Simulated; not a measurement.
# As6V8, PBE: a self-consistent calculation at fixed positions

Program: an electronic-structure code (development build), plane waves with its own PAW datasets. The cell matches entry 1527137 of the Crystallography Open Database, at 1.038 times its volume per atom.

## Input

Lengths are in Å, energies in eV and positions fractional. Keys for the starting density, mixing and convergence are left out.

```yaml
crystal:
  lattice:
    - [0.0, 3.43574, 0.0]
    - [6.949403, -1.71787, 0.0]
    - [1.706639, 0.0, -9.189378]
  atoms:
    - { symbol: As, position: [0.06945, 0.1389, 0.73377] }
    - { symbol: As, position: [0.93055, 0.8611, 0.26623] }
    - { symbol: V, position: [0.0, 0.0, 0.0] }
    - { symbol: As, position: [0.82122, 0.64244, 0.65173] }
    - { symbol: As, position: [0.17878, 0.35756, 0.34827] }
    - { symbol: V, position: [0.0, 0.0, 0.5] }
    - { symbol: V, position: [0.4382, 0.8764, 0.72691] }
    - { symbol: V, position: [0.5618, 0.1236, 0.27309] }
    - { symbol: V, position: [0.22512, 0.45024, 0.82253] }
    - { symbol: V, position: [0.77488, 0.54976, 0.17747] }
    - { symbol: As, position: [0.35916, 0.71832, 0.98957] }
    - { symbol: As, position: [0.64084, 0.28168, 0.01043] }
    - { symbol: V, position: [0.65796, 0.31592, 0.5556] }
    - { symbol: V, position: [0.34204, 0.68408, 0.4444] }
kpoints:
  mp_grid: { grid: [5, 3, 2], shift: [0.0, 0.0, 0.5] }
magnetization:
  spin_polarized: false
scf:
  occupations: { method: fermi_dirac }
  lower_state_search: "off"
hamiltonian:
  pseudopotentials: { kind: paw }
  xc: pbe
basis:
  ecutwfc: 420
```

## Result

- Free energy: -52442.5483 eV per cell, -3745.8963 eV per atom (its zero depends on the PAW datasets)
- Energy extrapolated to zero smearing: -52442.3087 eV per cell
- Valence electrons: 194
- k-points at the start of the run: 15
- Spin: not polarised

Electrons near each atom are the smooth valence density's integral over a sphere (radii in Å: As 1.40, V 1.40). The spheres may overlap, only waves up to 11 Å⁻¹ are summed, and the values aren't ionic charges.

| Atom | Electrons |
|---|---|
| As 1 | 14.53 |
| As 2 | 14.53 |
| V 3 | 12.20 |
| As 4 | 14.50 |
| As 5 | 14.50 |
| V 6 | 12.36 |
| V 7 | 12.37 |
| V 8 | 12.37 |
| V 9 | 12.26 |
| V 10 | 12.26 |
| As 11 | 14.28 |
| As 12 | 14.28 |
| V 13 | 12.23 |
| V 14 | 12.23 |

Long-wave Fourier components of the smooth valence density, as its integral over the cell times exp(-iG·r), in electrons:

| h k l | d, Å | Re | Im |
|---|---|---|---|
| 0 0 1 | 9.189 | -6.78 | 0.00 |
| 0 1 0 | 6.833 | 3.58 | 0.00 |
| 0 1 1 | 6.036 | -1.41 | 0.00 |
| 0 0 2 | 4.595 | -3.75 | 0.00 |
| 0 1 2 | 4.183 | 5.07 | 0.00 |
| 0 1 -2 | 3.526 | -10.0 | 0.00 |
| 0 2 0 | 3.416 | -7.68 | 0.00 |
| 0 2 1 | 3.412 | 8.03 | 0.00 |
| 1 0 0 | 3.332 | 9.35 | 0.00 |
| 1 -1 0 | 3.332 | 9.35 | 0.00 |
| 1 0 1 | 3.178 | 3.58 | 0.00 |
| 1 -1 -1 | 3.178 | 3.58 | 0.00 |
| 1 0 -1 | 3.089 | -18.9 | 0.00 |
| 1 -1 1 | 3.089 | -18.9 | 0.00 |

This state isn't known to be the ground state.
